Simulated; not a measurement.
# S8Cu4Ba2Ta2, a composed functional: a self-consistent calculation at fixed positions

Program: an electronic-structure code (development build), plane waves with its own PAW datasets. The cell is a known structure type with other elements put in, then strained and with its atoms displaced. It was generated, and needn't be a real material.

## Input

Lengths are in Å, energies in eV and positions fractional. Keys for the starting density, mixing and convergence are left out.

```yaml
crystal:
  lattice:
    - [5.733936, -0.024845, -0.031697]
    - [2.907661, -9.342934, -0.046598]
    - [0.042394, -0.02511, -7.578953]
  atoms:
    - { symbol: S, position: [0.850228, 0.792626, 0.018894] }
    - { symbol: S, position: [0.84726, 0.799358, 0.510157] }
    - { symbol: S, position: [0.645742, 0.21677, 0.989417] }
    - { symbol: S, position: [0.655295, 0.229624, 0.492144] }
    - { symbol: S, position: [0.452082, 0.588684, 0.755667] }
    - { symbol: S, position: [0.035133, 0.435117, 0.239305] }
    - { symbol: S, position: [0.24735, 0.001227, 0.748423] }
    - { symbol: S, position: [0.270869, 0.001606, 0.250762] }
    - { symbol: Cu, position: [0.121828, 0.783687, 0.758446] }
    - { symbol: Cu, position: [0.891188, 0.210983, 0.27775] }
    - { symbol: Cu, position: [0.512252, 0.998753, 0.012537] }
    - { symbol: Cu, position: [0.535679, 0.019464, 0.511123] }
    - { symbol: Ba, position: [0.065511, 0.356318, 0.760132] }
    - { symbol: Ba, position: [0.420738, 0.634893, 0.270362] }
    - { symbol: Ta, position: [0.600716, 0.764902, 0.744024] }
    - { symbol: Ta, position: [0.409579, 0.225401, 0.261429] }
kpoints:
  mp_grid: { grid: [4, 2, 3], shift: [0.0, 0.0, 0.5] }
magnetization:
  spin_polarized: false
scf:
  occupations: { method: fermi_dirac }
  lower_state_search: "off"
hamiltonian:
  pseudopotentials: { kind: paw }
  xc:
    exchange: { pbe: { weight: 1.0, kappa: 1.1, mu: 0.2601 } }
    correlation: lyp
basis:
  ecutwfc: 420
```

## Result

- Free energy: -65857.9761 eV per cell, -4116.1235 eV per atom (its zero depends on the PAW datasets)
- Energy extrapolated to zero smearing: -65857.7793 eV per cell
- Valence electrons: 170
- k-points at the start of the run: 14
- Spin: not polarised

Electrons near each atom are the smooth valence density's integral over a sphere (radii in Å: S 1.32, Cu 1.40, Ba 1.40, Ta 1.40). The spheres may overlap, only waves up to 11 Å⁻¹ are summed, and the values aren't ionic charges.

| Atom | Electrons |
|---|---|
| S 1 | 5.31 |
| S 2 | 5.45 |
| S 3 | 5.34 |
| S 4 | 5.68 |
| S 5 | 5.65 |
| S 6 | 5.32 |
| S 7 | 5.36 |
| S 8 | 5.39 |
| Cu 9 | 18.63 |
| Cu 10 | 18.70 |
| Cu 11 | 18.63 |
| Cu 12 | 18.59 |
| Ba 13 | 7.28 |
| Ba 14 | 7.28 |
| Ta 15 | 11.41 |
| Ta 16 | 11.28 |

Long-wave Fourier components of the smooth valence density, as its integral over the cell times exp(-iG·r), in electrons:

| h k l | d, Å | Re | Im |
|---|---|---|---|
| 0 1 0 | 9.330 | 43.3 | -1.81 |
| 0 0 1 | 7.579 | -3.42 | -0.09 |
| 0 1 1 | 5.901 | -48.7 | 4.84 |
| 0 1 -1 | 5.864 | 47.4 | 6.17 |
| 1 1 0 | 5.494 | -18.5 | 3.73 |
| 1 0 0 | 5.467 | -25.2 | 2.39 |
| 0 2 0 | 4.665 | -19.2 | -5.06 |
| 1 1 1 | 4.475 | -7.87 | -2.45 |
| 1 0 1 | 4.452 | 11.3 | -2.53 |
| 1 1 -1 | 4.422 | 1.00 | -1.67 |
| 1 0 -1 | 4.416 | -11.6 | -6.80 |
| 1 2 0 | 4.234 | -33.6 | 8.72 |
| 1 -1 0 | 4.198 | -40.8 | 4.95 |
| 0 2 1 | 3.984 | -18.1 | 3.60 |

This state isn't known to be the ground state.
